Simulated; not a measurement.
# PdCoO2, B3LYP: a self-consistent calculation at fixed positions

Program: an electronic-structure code (development build), plane waves with its own PAW datasets. The cell is strained, with displaced atoms. It was generated, and needn't be a real material.

## Input

Lengths are in Å, energies in eV and positions fractional. Keys for the starting density, mixing and convergence are left out.

```yaml
crystal:
  lattice:
    - [1.399235, 2.439391, 0.007659]
    - [-1.41265, 2.447136, 0.010461]
    - [-0.001398, -1.606926, 5.903994]
  atoms:
    - { symbol: Pd, position: [0.014, 0.942573, 0.024337] }
    - { symbol: Co, position: [0.517687, 0.501913, 0.511235] }
    - { symbol: O, position: [0.142244, 0.05455, 0.348813] }
    - { symbol: O, position: [0.884317, 0.920266, 0.673327] }
kpoints:
  mp_grid: { grid: [5, 5, 2], shift: [0, 0, 0] }
magnetization:
  spin_polarized: false
scf:
  occupations: { method: gaussian, width: 0.1762 }
hamiltonian:
  pseudopotentials: { kind: paw }
  xc: b3lyp
basis:
  ecutwfc: 420
```

## Result

The hybrid ran on the mesh above. Its free energy and density were then corrected to a 7×7×3 mesh, by adding the change that a BLYP run showed between the two meshes.

- Free energy: -13254.6509 eV per cell, -3313.6627 eV per atom (its zero depends on the PAW datasets)
- Valence electrons: 47
- k-points at the start of the run: 26
- Spin: not polarised

Electrons near each atom are the smooth valence density's integral over a sphere (radii in Å: Pd 1.40, Co 1.39, O 0.95). The spheres may overlap, only waves up to 11 Å⁻¹ are summed, and the values aren't ionic charges.

| Atom | Electrons |
|---|---|
| Pd 1 | 17.49 |
| Co 2 | 18.23 |
| O 3 | 5.87 |
| O 4 | 5.80 |

Long-wave Fourier components of the smooth valence density, as its integral over the cell times exp(-iG·r), in electrons:

| h k l | d, Å | Re | Im |
|---|---|---|---|
| 0 0 1 | 5.910 | -5.50 | -0.91 |
| 0 0 2 | 2.955 | 19.3 | -4.69 |
| 0 1 0 | 2.422 | 4.64 | 4.01 |
| 1 1 -1 | 2.418 | 2.27 | 4.77 |
| 1 0 0 | 2.409 | 3.55 | -0.04 |
| 1 1 0 | 2.360 | 22.0 | 1.12 |
| 0 1 -1 | 2.352 | 17.8 | 4.99 |
| 1 0 -1 | 2.344 | 21.7 | 0.13 |
| 0 1 1 | 2.144 | 12.6 | 0.78 |
| 1 0 1 | 2.134 | 11.4 | -2.79 |
| 1 1 -2 | 2.133 | 10.4 | 3.74 |
| 1 1 1 | 2.019 | -7.97 | 3.20 |
| 0 1 -2 | 2.007 | -8.24 | 2.38 |
| 1 0 -2 | 2.003 | -8.10 | 1.01 |

This state isn't known to be the ground state.
